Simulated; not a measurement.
# Ba4F8, PBE: a self-consistent calculation at fixed positions

Program: an electronic-structure code (development build), plane waves with its own PAW datasets. The cell is a slab in vacuum. It was generated, and needn't be a real material.

## Input

Lengths are in Å, energies in eV and positions fractional. Keys for the starting density, mixing and convergence are left out.

```yaml
crystal:
  lattice:
    - [4.328524, 0.0, 0.0]
    - [-2.163008, 3.739162, 0.0]
    - [0.0, 0.0, 30.36902474]
  atoms:
    - { symbol: Ba, position: [0.044221, 0.976956, 0.28239104] }
    - { symbol: Ba, position: [0.328896, 0.579961, 0.41014807] }
    - { symbol: Ba, position: [0.672807, 0.256373, 0.51177687] }
    - { symbol: Ba, position: [0.056614, 0.905874, 0.62778013] }
    - { symbol: F, position: [0.341369, 0.597176, 0.31948056] }
    - { symbol: F, position: [0.69044, 0.300227, 0.43069281] }
    - { symbol: F, position: [0.046102, 0.955118, 0.54508872] }
    - { symbol: F, position: [0.347465, 0.581767, 0.66056582] }
    - { symbol: F, position: [0.961472, 0.882368, 0.37010297] }
    - { symbol: F, position: [0.378515, 0.624824, 0.48960746] }
    - { symbol: F, position: [0.644404, 0.255135, 0.60341947] }
    - { symbol: F, position: [0.049094, 0.98592, 0.71760896] }
kpoints:
  mp_grid: { grid: [5, 5, 1], shift: [0.0, 0.0, 0.0] }
magnetization:
  spin_polarized: false
scf:
  occupations: { method: fermi_dirac }
hamiltonian:
  pseudopotentials: { kind: paw }
  xc: pbe
basis:
  ecutwfc: 420
efield:
  axis: 3
  dipole_correction: true
```

## Result

- Free energy: -30280.7218 eV per cell, -2523.3935 eV per atom (its zero depends on the PAW datasets)
- Energy extrapolated to zero smearing: -30280.5703 eV per cell
- Valence electrons: 96
- k-points at the start of the run: 13
- Spin: not polarised

Electrons near each atom are the smooth valence density's integral over a sphere (radii in Å: Ba 1.40, F 0.96). The spheres may overlap, only waves up to 11 Å⁻¹ are summed, and the values aren't ionic charges.

| Atom | Electrons |
|---|---|
| Ba 1 | 7.31 |
| Ba 2 | 7.43 |
| Ba 3 | 7.43 |
| Ba 4 | 7.43 |
| F 5 | 6.68 |
| F 6 | 6.75 |
| F 7 | 6.71 |
| F 8 | 6.62 |
| F 9 | 6.69 |
| F 10 | 6.75 |
| F 11 | 6.72 |
| F 12 | 6.37 |

Long-wave Fourier components of the smooth valence density, as its integral over the cell times exp(-iG·r), in electrons:

| h k l | d, Å | Re | Im |
|---|---|---|---|
| 0 0 1 | 30.369 | -65.4 | -2.90 |
| 0 0 2 | 15.184 | 9.10 | 0.47 |
| 0 0 3 | 10.123 | 16.3 | 2.40 |
| 0 0 4 | 7.592 | -5.12 | -0.01 |
| 0 0 5 | 6.074 | -7.46 | -4.25 |
| 0 0 6 | 5.061 | 3.83 | 4.16 |
| 0 0 7 | 4.338 | 0.99 | 1.03 |
| 0 0 8 | 3.796 | 5.00 | -7.81 |
| 1 0 0 | 3.747 | 4.73 | -8.80 |
| 1 -1 0 | 3.746 | 9.98 | -1.52 |
| 0 1 0 | 3.739 | 3.81 | 6.10 |
| 1 0 1 | 3.719 | 1.42 | 3.53 |
| 1 0 -1 | 3.719 | 2.49 | 0.07 |
| 1 -1 1 | 3.717 | 5.52 | 2.13 |

This state isn't known to be the ground state.
